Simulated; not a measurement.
# S4As4Ni4, r2SCAN: a self-consistent calculation at fixed positions

Program: an electronic-structure code (development build), plane waves with its own PAW datasets. The cell is a slab in vacuum. It was generated, and needn't be a real material.

## Input

Lengths are in Å, energies in eV and positions fractional. Keys for the starting density, mixing and convergence are left out.

```yaml
crystal:
  lattice:
    - [5.666263, 0.0, 0.0]
    - [0.218471, 5.653915, 0.0]
    - [0.0, 0.0, 17.02195]
  atoms:
    - { symbol: S, position: [0.648521, 0.670631, 0.126341] }
    - { symbol: S, position: [0.149546, 0.861099, 0.037021] }
    - { symbol: S, position: [0.365908, 0.176868, 0.197551] }
    - { symbol: S, position: [0.86838, 0.407504, 0.293735] }
    - { symbol: As, position: [0.411632, 0.427122, 0.055281] }
    - { symbol: As, position: [0.912477, 0.108741, 0.110021] }
    - { symbol: As, position: [0.606015, 0.953706, 0.27415] }
    - { symbol: As, position: [0.095953, 0.627159, 0.210275] }
    - { symbol: Ni, position: [0.011177, 0.045047, 0.242485] }
    - { symbol: Ni, position: [0.512655, 0.535197, 0.243856] }
    - { symbol: Ni, position: [0.998839, 0.500402, 0.0826] }
    - { symbol: Ni, position: [0.510314, 0.010705, 0.080843] }
kpoints:
  mp_grid: { grid: [3, 3, 1], shift: [0.5, 0.5, 0.0] }
magnetization:
  spin_polarized: false
scf:
  occupations: { method: gaussian, width: 0.1942 }
  lower_state_search: "off"
hamiltonian:
  pseudopotentials: { kind: paw }
  xc: r2scan
basis:
  ecutwfc: 500
```

## Result

- Free energy: -46462.7548 eV per cell, -3871.8962 eV per atom (its zero depends on the PAW datasets)
- Energy extrapolated to zero smearing: -46462.6807 eV per cell
- Valence electrons: 156
- k-points at the start of the run: 5
- Spin: not polarised

Electrons near each atom are the smooth valence density's integral over a sphere (radii in Å: S 1.32, As 1.40, Ni 1.38). The spheres may overlap, only waves up to 11 Å⁻¹ are summed, and the values aren't ionic charges.

| Atom | Electrons |
|---|---|
| S 1 | 5.55 |
| S 2 | 5.36 |
| S 3 | 5.51 |
| S 4 | 5.36 |
| As 5 | 14.00 |
| As 6 | 14.19 |
| As 7 | 14.00 |
| As 8 | 14.12 |
| Ni 9 | 17.79 |
| Ni 10 | 17.76 |
| Ni 11 | 17.86 |
| Ni 12 | 17.85 |

Long-wave Fourier components of the smooth valence density, as the integral over the cell of the density times exp(-iG·r), in electrons:

| h k l | d, Å | Re | Im |
|---|---|---|---|
| 0 0 1 | 17.022 | 69.3 | -113 |
| 0 0 2 | 8.511 | -33.0 | -66.2 |
| 0 0 3 | 5.674 | -6.43 | -2.18 |
| 1 0 0 | 5.662 | 0.69 | 1.89 |
| 0 1 0 | 5.654 | 0.46 | -2.03 |
| 1 0 1 | 5.373 | 6.68 | -8.87 |
| 1 0 -1 | 5.373 | -4.00 | -3.74 |
| 0 1 1 | 5.366 | -2.60 | -8.14 |
| 0 1 -1 | 5.366 | -5.34 | -2.51 |
| 1 0 2 | 4.714 | -8.25 | -15.2 |
| 1 0 -2 | 4.714 | 0.24 | -0.52 |
| 0 1 2 | 4.710 | -10.9 | -5.61 |
| 0 1 -2 | 4.710 | -0.88 | -11.8 |
| 0 0 4 | 4.255 | 24.5 | -37.6 |

This state isn't known to be the ground state. Spin polarisation was switched off, and a magnetic state may lie much lower.
